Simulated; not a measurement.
# Te2Br2Zn, a composed functional: a self-consistent calculation at fixed positions

Program: an electronic-structure code (development build), plane waves with its own PAW datasets. The cell is a crystal's, with a point defect. It was generated, and needn't be a real material.

## Input

Lengths are in Å, energies in eV and positions fractional. Keys for the starting density, mixing and convergence are left out.

```yaml
crystal:
  lattice:
    - [5.998017, 3.509493, 0.040995]
    - [-1.906234, 3.348231, 0.116511]
    - [-0.059383, 0.177301, 6.075774]
  atoms:
    - { symbol: Te, position: [0.332092, 0.03457, 0.415125] }
    - { symbol: Te, position: [0.843109, 0.49417, 0.429731] }
    - { symbol: Br, position: [0.172396, 0.486328, 0.747306] }
    - { symbol: Br, position: [0.657722, 0.003649, 0.72229] }
    - { symbol: Zn, position: [0.499608, 0.489303, 0.997767] }
kpoints:
  mp_grid: { grid: [3, 5, 3], shift: [0.5, 0.0, 0.0] }
magnetization:
  spin_polarized: false
scf:
  occupations: { method: fermi_dirac }
  lower_state_search: "off"
hamiltonian:
  pseudopotentials: { kind: paw }
  xc: { exchange: rpbe, correlation: pbe }
basis:
  ecutwfc: 420
```

## Result

- Free energy: -22878.8248 eV per cell, -4575.7650 eV per atom (its zero depends on the PAW datasets)
- Energy extrapolated to zero smearing: -22878.7285 eV per cell
- Valence electrons: 58
- k-points at the start of the run: 23
- Spin: not polarised

Electrons near each atom are the smooth valence density's integral over a sphere (radii in Å: Te 1.40, Br 1.40, Zn 1.40). The spheres may overlap, only waves up to 11 Å⁻¹ are summed, and the values aren't ionic charges.

| Atom | Electrons |
|---|---|
| Te 1 | 13.84 |
| Te 2 | 13.87 |
| Br 3 | 6.02 |
| Br 4 | 6.05 |
| Zn 5 | 10.82 |

Long-wave Fourier components of the smooth valence density, as its integral over the cell times exp(-iG·r), in electrons:

| h k l | d, Å | Re | Im |
|---|---|---|---|
| 1 0 0 | 6.949 | -10.6 | -0.86 |
| 0 0 1 | 6.067 | -14.4 | -1.62 |
| 1 0 1 | 4.596 | -11.2 | -0.96 |
| 1 0 -1 | 4.544 | -9.73 | -0.45 |
| 0 1 0 | 3.847 | -9.66 | -3.91 |
| 2 0 0 | 3.474 | -3.82 | 12.4 |
| 1 1 0 | 3.382 | -6.97 | -9.92 |
| 1 -1 0 | 3.350 | -3.27 | -12.6 |
| 0 1 1 | 3.341 | -9.60 | 0.73 |
| 0 1 -1 | 3.164 | -7.50 | 2.37 |
| 0 0 2 | 3.034 | 13.3 | 14.8 |
| 1 1 1 | 3.030 | 6.72 | 15.7 |
| 2 0 1 | 3.030 | 28.9 | -12.9 |
| 2 0 -1 | 3.000 | 3.39 | -15.5 |

This state isn't known to be the ground state.
